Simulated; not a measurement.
# Se4Ir2, PBEsol +U with spin-orbit coupling: a self-consistent calculation at fixed positions

Program: an electronic-structure code (development build), plane waves with its own PAW datasets. The cell is a known structure type with other elements put in, at an estimated volume. It was generated, and needn't be a real material.

## Input

Lengths are in Å, energies in eV and positions fractional. Keys for the starting density, mixing and convergence are left out.

```yaml
crystal:
  lattice:
    - [0.0, 4.824181, 0.0]
    - [4.731837, -2.41209, 0.0]
    - [-0.37737, 2.41209, -8.056787]
  atoms:
    - { symbol: Se, position: [0.807, 0.8, 0.48] }
    - { symbol: Se, position: [0.487, 0.7, 0.02] }
    - { symbol: Se, position: [0.193, 0.2, 0.52] }
    - { symbol: Se, position: [0.513, 0.3, 0.98] }
    - { symbol: Ir, position: [0.1442, 0.75, 0.75], spin: 1, spin_axis: [-0.04483, 0.28652, -0.95703] }
    - { symbol: Ir, position: [0.8558, 0.25, 0.25], spin: -1, spin_axis: [-0.04483, 0.28652, -0.95703] }
kpoints:
  mp_grid: { grid: [4, 4, 3], shift: [0.0, 0.0, 0.0] }
magnetization:
  noncollinear: true
  spin_orbit: true
scf:
  occupations: { method: fermi_dirac, width: 0.0157 }
hamiltonian:
  pseudopotentials: { kind: paw_fr }
  xc: pbesol
  hubbard:
    projectors: all-electron-ortho-atomic
    sites: [{ species: Ir, l: d, u_eff: 2.13 }]
basis:
  ecutwfc: 420
```

## Result

- Free energy: -45344.9977 eV per cell, -7557.4996 eV per atom (its zero depends on the PAW datasets)
- Energy extrapolated to zero smearing: -45344.9948 eV per cell
- Valence electrons: 98
- k-points at the start of the run: 48
- Spin: spinor wavefunctions
- Total spin moment of the cell: about (0.0, 0.0, 0.0) μB

Electrons near each atom are the smooth valence density's integral over a sphere (radii in Å: Se 1.40, Ir 1.40). The spheres may overlap, only waves up to 11 Å⁻¹ are summed, and the values aren't ionic charges. The spin moments are the program's own, under a smooth weight round each atom that overlaps its neighbours', so an atom can show some of a neighbour's spin and they needn't add up to the total.

| Atom | Electrons | Spin moment (x, y, z), μB |
|---|---|---|
| Se 1 | 14.98 | 0.01, 0.01, 0.00 |
| Se 2 | 14.98 | 0.01, -0.01, 0.00 |
| Se 3 | 14.98 | -0.01, -0.01, 0.00 |
| Se 4 | 14.98 | -0.01, 0.01, 0.00 |
| Ir 5 | 15.26 | -0.93, 0.06, -0.81 |
| Ir 6 | 15.26 | 0.93, -0.06, 0.81 |

Eigenvalues of the Hubbard occupation matrices (spin and orbital together):

- Ir 5 5d: 0.14 0.18 0.69 0.94 0.96 0.97 0.98 0.98 0.99 0.99
- Ir 6 5d: 0.14 0.18 0.69 0.94 0.96 0.97 0.98 0.98 0.99 0.99

Long-wave Fourier components of the smooth valence density, as its integral over the cell times exp(-iG·r), in electrons:

| h k l | d, Å | Re | Im |
|---|---|---|---|
| 1 0 0 | 4.174 | -0.92 | 0.00 |
| 1 -1 1 | 4.174 | -0.92 | 0.00 |
| 0 1 -1 | 4.163 | 3.37 | 0.00 |
| 1 0 1 | 4.130 | -11.5 | 0.00 |
| 1 -1 0 | 4.130 | 11.5 | 0.00 |
| 0 0 2 | 4.028 | 24.0 | 0.00 |
| 0 1 1 | 3.996 | -34.0 | 0.00 |
| 1 0 -1 | 3.391 | -50.7 | 0.00 |
| 1 -1 2 | 3.391 | 50.7 | 0.00 |
| 1 0 2 | 3.321 | -33.3 | 0.00 |
| 1 -1 -1 | 3.321 | -33.3 | 0.00 |
| 1 1 0 | 2.620 | 5.60 | 0.00 |
| 1 -2 1 | 2.620 | -5.60 | 0.00 |
| 1 0 -2 | 2.605 | -17.7 | 0.00 |

This state isn't known to be the ground state.
